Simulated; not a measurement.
# NbCrF6, r2SCAN: a self-consistent calculation at fixed positions

Program: an electronic-structure code (development build), plane waves with its own PAW datasets. The cell is strained, with displaced atoms. It was generated, and needn't be a real material.

## Input

Lengths are in Å, energies in eV and positions fractional. Keys for the starting density, mixing and convergence are left out.

```yaml
crystal:
  lattice:
    - [0.065404, 5.597698, -0.027028]
    - [5.648509, 0.065404, -0.061773]
    - [2.904081, 2.85217, -4.195329]
  atoms:
    - { symbol: Nb, position: [0.012042, 0.996346, 0.989585] }
    - { symbol: Cr, position: [0.498936, 0.500854, 0.003595] }
    - { symbol: F, position: [0.251986, 0.251302, 0.992888] }
    - { symbol: F, position: [0.251157, 0.757745, 0.00058] }
    - { symbol: F, position: [0.746936, 0.755047, 0.008369] }
    - { symbol: F, position: [0.758834, 0.243562, 0.009592] }
    - { symbol: F, position: [0.222083, 0.223188, 0.56868] }
    - { symbol: F, position: [0.774348, 0.793031, 0.426536] }
kpoints:
  mp_grid: { grid: [4, 4, 4], shift: [0.5, 0.0, 0.0] }
magnetization:
  spin_polarized: true
scf:
  occupations: { method: fermi_dirac, width: 0.0611 }
hamiltonian:
  pseudopotentials: { kind: paw }
  xc: r2scan
basis:
  ecutwfc: 500
```

## Result

- Free energy: -12810.7763 eV per cell, -1601.3470 eV per atom (its zero depends on the PAW datasets)
- Energy extrapolated to zero smearing: -12810.7713 eV per cell
- Valence electrons: 69
- k-points at the start of the run: 32
- Spin: collinear
- Total spin moment of the cell: about 3.0 μB

Electrons near each atom are the smooth valence density's integral over a sphere (radii in Å: Nb 1.40, Cr 1.40, F 0.96). The spheres may overlap, only waves up to 11 Å⁻¹ are summed, and the values aren't ionic charges. The spin moments are the program's own, from other spheres that don't overlap.

| Atom | Electrons | Spin moment, μB |
|---|---|---|
| Nb 1 | 12.79 | -0.34 |
| Cr 2 | 13.17 | 3.13 |
| F 3 | 6.79 | -0.01 |
| F 4 | 6.85 | -0.03 |
| F 5 | 6.80 | -0.02 |
| F 6 | 6.81 | -0.02 |
| F 7 | 6.88 | 0.03 |
| F 8 | 6.83 | 0.03 |

Long-wave Fourier components of the smooth valence density, as its integral over the cell times exp(-iG·r), in electrons:

| h k l | d, Å | Re | Im |
|---|---|---|---|
| 0 1 1 | 4.717 | 1.76 | 0.92 |
| 1 0 1 | 4.660 | 2.56 | 0.12 |
| 0 1 0 | 4.621 | 1.38 | 0.11 |
| 1 0 0 | 4.620 | 0.05 | -0.69 |
| 0 0 1 | 4.150 | 33.3 | -0.31 |
| 1 1 1 | 4.021 | 31.4 | -1.00 |
| 1 -1 0 | 3.930 | 31.2 | 0.70 |
| 1 1 2 | 2.921 | 6.16 | -0.61 |
| 1 -1 -1 | 2.866 | 5.42 | -0.96 |
| 1 1 0 | 2.856 | 5.45 | -0.13 |
| 1 -1 1 | 2.841 | 6.05 | -0.19 |
| 0 2 1 | 2.823 | 4.56 | 0.38 |
| 2 0 1 | 2.798 | 4.51 | 0.75 |
| 0 1 2 | 2.506 | -7.99 | 1.41 |

This state isn't known to be the ground state.
